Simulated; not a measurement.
# Li4La2O8, r2SCAN: a self-consistent calculation at fixed positions

Program: an electronic-structure code (development build), plane waves with its own PAW datasets. The cell is a known structure type with other elements put in, then strained and with its atoms displaced. It was generated, and needn't be a real material.

## Input

Lengths are in Å, energies in eV and positions fractional. Keys for the starting density, mixing and convergence are left out.

```yaml
crystal:
  lattice:
    - [3.771914, 0.010703, 0.003408]
    - [0.010703, 3.760137, 0.004787]
    - [0.010918, 0.015334, 12.101585]
  atoms:
    - { symbol: Li, position: [0.974725, 0.008384, 0.997197] }
    - { symbol: Li, position: [0.499777, 0.496235, 0.996135] }
    - { symbol: La, position: [0.992804, 0.494244, 0.383673] }
    - { symbol: La, position: [0.482849, 0.00196, 0.617975] }
    - { symbol: Li, position: [0.999722, 0.482608, 0.797196] }
    - { symbol: Li, position: [0.51063, 0.008584, 0.208323] }
    - { symbol: O, position: [0.001364, 0.994493, 0.765721] }
    - { symbol: O, position: [0.508281, 0.489869, 0.749979] }
    - { symbol: O, position: [0.508888, 0.500916, 0.24206] }
    - { symbol: O, position: [0.982969, 0.994297, 0.2388] }
    - { symbol: O, position: [0.991456, 0.506421, 0.585567] }
    - { symbol: O, position: [0.49745, 0.00105, 0.420125] }
    - { symbol: O, position: [0.006187, 0.51974, 0.942629] }
    - { symbol: O, position: [0.494571, 0.998927, 0.056854] }
kpoints:
  mp_grid: { grid: [5, 5, 2], shift: [0.5, 0.5, 0.0] }
magnetization:
  spin_polarized: false
scf:
  occupations: { method: fermi_dirac }
  lower_state_search: "off"
hamiltonian:
  pseudopotentials: { kind: paw }
  xc: r2scan
total_charge: -1
basis:
  ecutwfc: 500
```

## Result

- Free energy: -17895.2551 eV per cell, -1278.2325 eV per atom (its zero depends on the PAW datasets)
- Energy extrapolated to zero smearing: -17894.9872 eV per cell
- Valence electrons: 83
- k-points at the start of the run: 26
- Spin: not polarised

Electrons near each atom are the smooth valence density's integral over a sphere (radii in Å: Li 1.40, La 1.40, O 0.95). The spheres may overlap, only waves up to 11 Å⁻¹ are summed, and the values aren't ionic charges.

| Atom | Electrons |
|---|---|
| Li 1 | 3.45 |
| Li 2 | 3.43 |
| La 3 | 8.21 |
| La 4 | 8.25 |
| Li 5 | 4.50 |
| Li 6 | 4.50 |
| O 7 | 5.47 |
| O 8 | 5.51 |
| O 9 | 5.49 |
| O 10 | 5.48 |
| O 11 | 5.64 |
| O 12 | 5.65 |
| O 13 | 5.55 |
| O 14 | 5.52 |

Long-wave Fourier components of the smooth valence density, as its integral over the cell times exp(-iG·r), in electrons:

| h k l | d, Å | Re | Im |
|---|---|---|---|
| 0 0 1 | 12.101 | -5.59 | 0.37 |
| 0 0 2 | 6.051 | -5.85 | -0.11 |
| 0 0 3 | 4.034 | 9.61 | 0.42 |
| 1 0 0 | 3.772 | -0.05 | 0.98 |
| 0 1 0 | 3.760 | 0.03 | 0.14 |
| 1 0 1 | 3.603 | 1.79 | 5.58 |
| 1 0 -1 | 3.599 | -0.39 | -5.30 |
| 0 1 1 | 3.593 | 0.53 | -5.02 |
| 0 1 -1 | 3.588 | 0.42 | 5.91 |
| 1 0 2 | 3.204 | -0.25 | 8.67 |
| 1 0 -2 | 3.198 | 0.20 | -10.6 |
| 0 1 2 | 3.197 | 0.28 | -7.60 |
| 0 1 -2 | 3.190 | 0.27 | 8.76 |
| 0 0 4 | 3.025 | 11.5 | 1.10 |

This state isn't known to be the ground state.
